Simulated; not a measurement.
# Na3SO4Nd, a composed functional: a self-consistent calculation at fixed positions

Program: an electronic-structure code (development build), plane waves with its own PAW datasets. The cell is a known structure type with other elements put in, at an estimated volume. It was generated, and needn't be a real material.

## Input

Lengths are in Å, energies in eV and positions fractional. Keys for the starting density, mixing and convergence are left out.

```yaml
crystal:
  lattice:
    - [5.13518, 0.0, 0.0]
    - [-0.161304, 5.132648, 0.0]
    - [-0.161304, -0.166454, 5.129945]
  atoms:
    - { symbol: Na, position: [0.5, 0.5, 0.0] }
    - { symbol: Na, position: [0.0, 0.5, 0.5] }
    - { symbol: Na, position: [0.5, 0.0, 0.5] }
    - { symbol: S, position: [0.496, 0.496, 0.496] }
    - { symbol: O, position: [0.315, 0.315, 0.315] }
    - { symbol: O, position: [0.671, 0.671, 0.325] }
    - { symbol: O, position: [0.325, 0.671, 0.671] }
    - { symbol: O, position: [0.671, 0.325, 0.671] }
    - { symbol: Nd, position: [0.0, 0.0, 0.0] }
kpoints:
  mp_grid: { grid: [4, 4, 4], shift: [0.0, 0.0, 0.0] }
magnetization:
  spin_polarized: false
scf:
  occupations: { method: fermi_dirac }
  lower_state_search: "off"
hamiltonian:
  pseudopotentials: { kind: paw }
  xc: { exchange: { rpbe: 0.72, slater: 0.28 }, correlation: pbe }
basis:
  ecutwfc: 420
```

## Result

- Free energy: -14842.1415 eV per cell, -1649.1268 eV per atom (its zero depends on the PAW datasets)
- Energy extrapolated to zero smearing: -14841.6911 eV per cell
- Valence electrons: 71
- k-points at the start of the run: 13
- Spin: not polarised

Electrons near each atom are the smooth valence density's integral over a sphere (radii in Å: Na 1.40, S 1.32, O 0.95, Nd 1.40). The spheres may overlap, only waves up to 11 Å⁻¹ are summed, and the values aren't ionic charges.

| Atom | Electrons |
|---|---|
| Na 1 | 9.00 |
| Na 2 | 9.00 |
| Na 3 | 9.00 |
| S 4 | 8.94 |
| O 5 | 5.87 |
| O 6 | 5.87 |
| O 7 | 5.87 |
| O 8 | 5.87 |
| Nd 9 | 11.55 |

Long-wave Fourier components of the smooth valence density, as its integral over the cell times exp(-iG·r), in electrons:

| h k l | d, Å | Re | Im |
|---|---|---|---|
| 1 0 0 | 5.130 | -11.5 | -0.38 |
| 0 0 1 | 5.130 | -11.5 | -0.38 |
| 0 1 0 | 5.130 | -11.5 | -0.38 |
| 1 -1 0 | 3.688 | 8.31 | 0.00 |
| 0 1 -1 | 3.688 | 8.31 | 0.00 |
| 1 0 -1 | 3.688 | 8.31 | 0.00 |
| 1 0 1 | 3.570 | 7.54 | -0.14 |
| 0 1 1 | 3.570 | 7.54 | -0.14 |
| 1 1 0 | 3.570 | 7.54 | -0.14 |
| 1 -1 1 | 2.994 | 22.8 | -12.5 |
| 1 1 -1 | 2.994 | 22.8 | -12.5 |
| 1 -1 -1 | 2.994 | 22.8 | 12.5 |
| 1 1 1 | 2.870 | 21.3 | 12.6 |
| 2 0 0 | 2.565 | 16.5 | -0.47 |

This state isn't known to be the ground state.
